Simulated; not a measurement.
# FeF6Rb2K, PBE: a self-consistent calculation at fixed positions

Program: an electronic-structure code (development build), plane waves with its own PAW datasets. The cell is strained, with displaced atoms. It was generated, and needn't be a real material.

## Input

Lengths are in Å, energies in eV and positions fractional. Keys for the starting density, mixing and convergence are left out.

```yaml
crystal:
  lattice:
    - [0.009557, 4.329049, 4.333739]
    - [4.347785, -0.012363, 4.355659]
    - [4.340739, 4.343923, -0.005317]
  atoms:
    - { symbol: Fe, position: [0.025902, 0.977998, 0.987384] }
    - { symbol: F, position: [0.775929, 0.211016, 0.18633] }
    - { symbol: F, position: [0.212272, 0.75613, 0.225819] }
    - { symbol: F, position: [0.20806, 0.801542, 0.791346] }
    - { symbol: F, position: [0.805534, 0.205021, 0.777424] }
    - { symbol: F, position: [0.235778, 0.234575, 0.747323] }
    - { symbol: F, position: [0.811212, 0.777216, 0.206497] }
    - { symbol: Rb, position: [0.264272, 0.243047, 0.247808] }
    - { symbol: Rb, position: [0.735002, 0.739175, 0.727389] }
    - { symbol: K, position: [0.487424, 0.550136, 0.469377] }
kpoints:
  mp_grid: { grid: [4, 4, 4], shift: [0.0, 0.0, 0.0] }
magnetization:
  spin_polarized: false
scf:
  occupations: { method: fermi_dirac }
  lower_state_search: "off"
hamiltonian:
  pseudopotentials: { kind: paw }
  xc: pbe
basis:
  ecutwfc: 420
```

## Result

- Free energy: -17410.1689 eV per cell, -1741.0169 eV per atom (its zero depends on the PAW datasets)
- Energy extrapolated to zero smearing: -17410.0404 eV per cell
- Valence electrons: 85
- k-points at the start of the run: 36
- Spin: not polarised

Electrons near each atom are the smooth valence density's integral over a sphere (radii in Å: Fe 1.40, F 0.96, Rb 1.40, K 1.40). The spheres may overlap, only waves up to 11 Å⁻¹ are summed, and the values aren't ionic charges.

| Atom | Electrons |
|---|---|
| Fe 1 | 17.84 |
| F 2 | 6.71 |
| F 3 | 6.74 |
| F 4 | 6.86 |
| F 5 | 6.71 |
| F 6 | 6.68 |
| F 7 | 6.75 |
| Rb 8 | 7.46 |
| Rb 9 | 7.46 |
| K 10 | 7.96 |

Long-wave Fourier components of the smooth valence density, as its integral over the cell times exp(-iG·r), in electrons:

| h k l | d, Å | Re | Im |
|---|---|---|---|
| 0 1 0 | 5.031 | 14.2 | 3.94 |
| 0 0 1 | 5.020 | 13.9 | 0.19 |
| 1 1 1 | 5.012 | 20.9 | 1.75 |
| 1 0 0 | 4.997 | 14.9 | -3.24 |
| 1 1 0 | 4.347 | 21.2 | 0.60 |
| 1 0 1 | 4.343 | 21.4 | 1.95 |
| 0 1 1 | 4.340 | 22.5 | 2.90 |
| 0 1 -1 | 3.082 | 14.5 | -2.71 |
| 1 2 1 | 3.077 | 16.2 | 4.37 |
| 1 1 2 | 3.071 | 17.4 | 3.50 |
| 1 -1 0 | 3.069 | 15.6 | -2.16 |
| 1 0 -1 | 3.065 | 16.2 | -1.26 |
| 2 1 1 | 3.063 | 16.5 | 3.38 |
| 1 2 0 | 2.628 | 6.38 | 4.67 |

This state isn't known to be the ground state.
